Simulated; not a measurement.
# Cl8Pa2, a composed functional: a self-consistent calculation at fixed positions

Program: an electronic-structure code (development build), plane waves with its own PAW datasets. The cell is strained, with displaced atoms. It was generated, and needn't be a real material.

## Input

Lengths are in Å, energies in eV and positions fractional. Keys for the starting density, mixing and convergence are left out.

```yaml
crystal:
  lattice:
    - [-4.227376, 4.196169, 3.781898]
    - [4.166144, -4.203835, 3.721917]
    - [4.226664, 4.203123, -3.790482]
  atoms:
    - { symbol: Cl, position: [0.37288, 0.804348, 0.57651] }
    - { symbol: Cl, position: [0.802366, 0.747234, 0.439628] }
    - { symbol: Cl, position: [0.741907, 0.805448, 0.943837] }
    - { symbol: Cl, position: [0.794704, 0.33951, 0.043069] }
    - { symbol: Cl, position: [0.652756, 0.216303, 0.442011] }
    - { symbol: Cl, position: [0.204368, 0.644663, 0.94175] }
    - { symbol: Cl, position: [0.237929, 0.175881, 0.040231] }
    - { symbol: Cl, position: [0.186879, 0.264382, 0.543526] }
    - { symbol: Pa, position: [0.109222, 0.86501, 0.238158] }
    - { symbol: Pa, position: [0.856958, 0.105971, 0.744147] }
kpoints:
  mp_grid: { grid: [3, 3, 3], shift: [0.5, 0.5, 0.5] }
magnetization:
  spin_polarized: false
scf:
  occupations: { method: fermi_dirac }
  lower_state_search: "off"
hamiltonian:
  pseudopotentials: { kind: paw }
  xc: { exchange: { rpbe: 0.56, rpw86: 0.44 }, correlation: lyp }
basis:
  ecutwfc: 420
```

## Result

- Free energy: -36100.7972 eV per cell, -3610.0797 eV per atom (its zero depends on the PAW datasets)
- Energy extrapolated to zero smearing: -36100.5123 eV per cell
- Valence electrons: 82
- k-points at the start of the run: 14
- Spin: not polarised

Electrons near each atom are the smooth valence density's integral over a sphere (radii in Å: Cl 1.28, Pa 1.40). The spheres may overlap, only waves up to 11 Å⁻¹ are summed, and the values aren't ionic charges.

| Atom | Electrons |
|---|---|
| Cl 1 | 6.27 |
| Cl 2 | 6.30 |
| Cl 3 | 6.32 |
| Cl 4 | 6.30 |
| Cl 5 | 6.24 |
| Cl 6 | 6.26 |
| Cl 7 | 6.29 |
| Cl 8 | 6.25 |
| Pa 9 | 9.61 |
| Pa 10 | 9.68 |

Long-wave Fourier components of the smooth valence density, as its integral over the cell times exp(-iG·r), in electrons:

| h k l | d, Å | Re | Im |
|---|---|---|---|
| 1 -1 0 | 5.937 | 0.08 | 1.54 |
| 0 0 1 | 5.936 | 0.85 | 1.18 |
| 1 0 -1 | 5.639 | 12.2 | 0.77 |
| 0 1 -1 | 5.601 | -9.53 | -0.05 |
| 1 0 0 | 5.590 | 12.9 | 2.08 |
| 0 1 0 | 5.549 | 13.6 | 0.89 |
| 1 -1 1 | 4.200 | -19.8 | -2.36 |
| 1 -1 -1 | 4.196 | 18.9 | 0.01 |
| 1 1 -1 | 3.752 | 1.11 | -0.06 |
| 1 0 -2 | 3.378 | 2.51 | -0.37 |
| 2 -1 -1 | 3.376 | -2.31 | 0.14 |
| 0 1 -2 | 3.370 | -1.28 | -1.01 |
| 2 -1 0 | 3.366 | 2.52 | -1.32 |
| 1 -2 1 | 3.351 | 0.29 | 0.13 |

This state isn't known to be the ground state.
